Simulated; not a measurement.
# BiAgRb2Br6, a composed functional: a self-consistent calculation at fixed positions

Program: an electronic-structure code (development build), plane waves with its own PAW datasets. The cell is a known structure type with other elements put in, then strained and with its atoms displaced. It was generated, and needn't be a real material.

## Input

Lengths are in Å, energies in eV and positions fractional. Keys for the starting density, mixing and convergence are left out.

```yaml
crystal:
  lattice:
    - [0.056132, 5.550541, 5.696618]
    - [5.553405, 0.011779, 5.740971]
    - [5.513814, 5.555303, 0.051371]
  atoms:
    - { symbol: Bi, position: [0.988579, 0.99096, 0.010039] }
    - { symbol: Ag, position: [0.473158, 0.492481, 0.497476] }
    - { symbol: Rb, position: [0.211703, 0.267753, 0.263292] }
    - { symbol: Rb, position: [0.735854, 0.762691, 0.722059] }
    - { symbol: Br, position: [0.244212, 0.733038, 0.221719] }
    - { symbol: Br, position: [0.234006, 0.763841, 0.740344] }
    - { symbol: Br, position: [0.739805, 0.246303, 0.754059] }
    - { symbol: Br, position: [0.719188, 0.322322, 0.207609] }
    - { symbol: Br, position: [0.227741, 0.280101, 0.753743] }
    - { symbol: Br, position: [0.739957, 0.81095, 0.185996] }
kpoints:
  mp_grid: { grid: [3, 3, 3], shift: [0.5, 0.5, 0.5] }
magnetization:
  spin_polarized: false
scf:
  occupations: { method: cold, width: 0.0559 }
  lower_state_search: "off"
hamiltonian:
  pseudopotentials: { kind: paw }
  xc:
    exchange: { pbe: { weight: 1.0, kappa: 0.851, mu: 0.2635 } }
    correlation: lyp
basis:
  ecutwfc: 420
```

## Result

- Free energy: -43517.5699 eV per cell, -4351.7570 eV per atom (its zero depends on the PAW datasets)
- Energy extrapolated to zero smearing: -43517.5699 eV per cell
- Valence electrons: 94
- k-points at the start of the run: 14
- Spin: not polarised

Electrons near each atom are the smooth valence density's integral over a sphere (radii in Å: Bi 1.40, Ag 1.40, Rb 1.40, Br 1.40). The spheres may overlap, only waves up to 11 Å⁻¹ are summed, and the values aren't ionic charges.

| Atom | Electrons |
|---|---|
| Bi 1 | 12.80 |
| Ag 2 | 17.97 |
| Rb 3 | 7.41 |
| Rb 4 | 7.40 |
| Br 5 | 6.16 |
| Br 6 | 6.11 |
| Br 7 | 6.11 |
| Br 8 | 6.12 |
| Br 9 | 6.12 |
| Br 10 | 6.19 |

Long-wave Fourier components of the smooth valence density, as its integral over the cell times exp(-iG·r), in electrons:

| h k l | d, Å | Re | Im |
|---|---|---|---|
| 1 1 1 | 6.489 | -3.01 | -2.78 |
| 0 1 0 | 6.471 | -6.35 | -0.06 |
| 0 0 1 | 6.411 | -1.70 | -0.24 |
| 1 0 0 | 6.403 | -3.57 | -1.85 |
| 1 1 0 | 5.692 | 25.7 | 6.07 |
| 1 0 1 | 5.547 | 24.8 | 5.34 |
| 0 1 1 | 5.505 | 25.7 | 3.27 |
| 1 2 1 | 3.991 | 26.8 | 12.0 |
| 2 1 1 | 3.975 | 25.6 | 8.79 |
| 0 1 -1 | 3.970 | 27.1 | 0.47 |
| 1 0 -1 | 3.924 | 26.6 | 5.47 |
| 1 1 2 | 3.913 | 26.3 | 2.99 |
| 1 -1 0 | 3.902 | 26.6 | 4.62 |
| 2 2 1 | 3.432 | -4.33 | -3.75 |

This state isn't known to be the ground state.
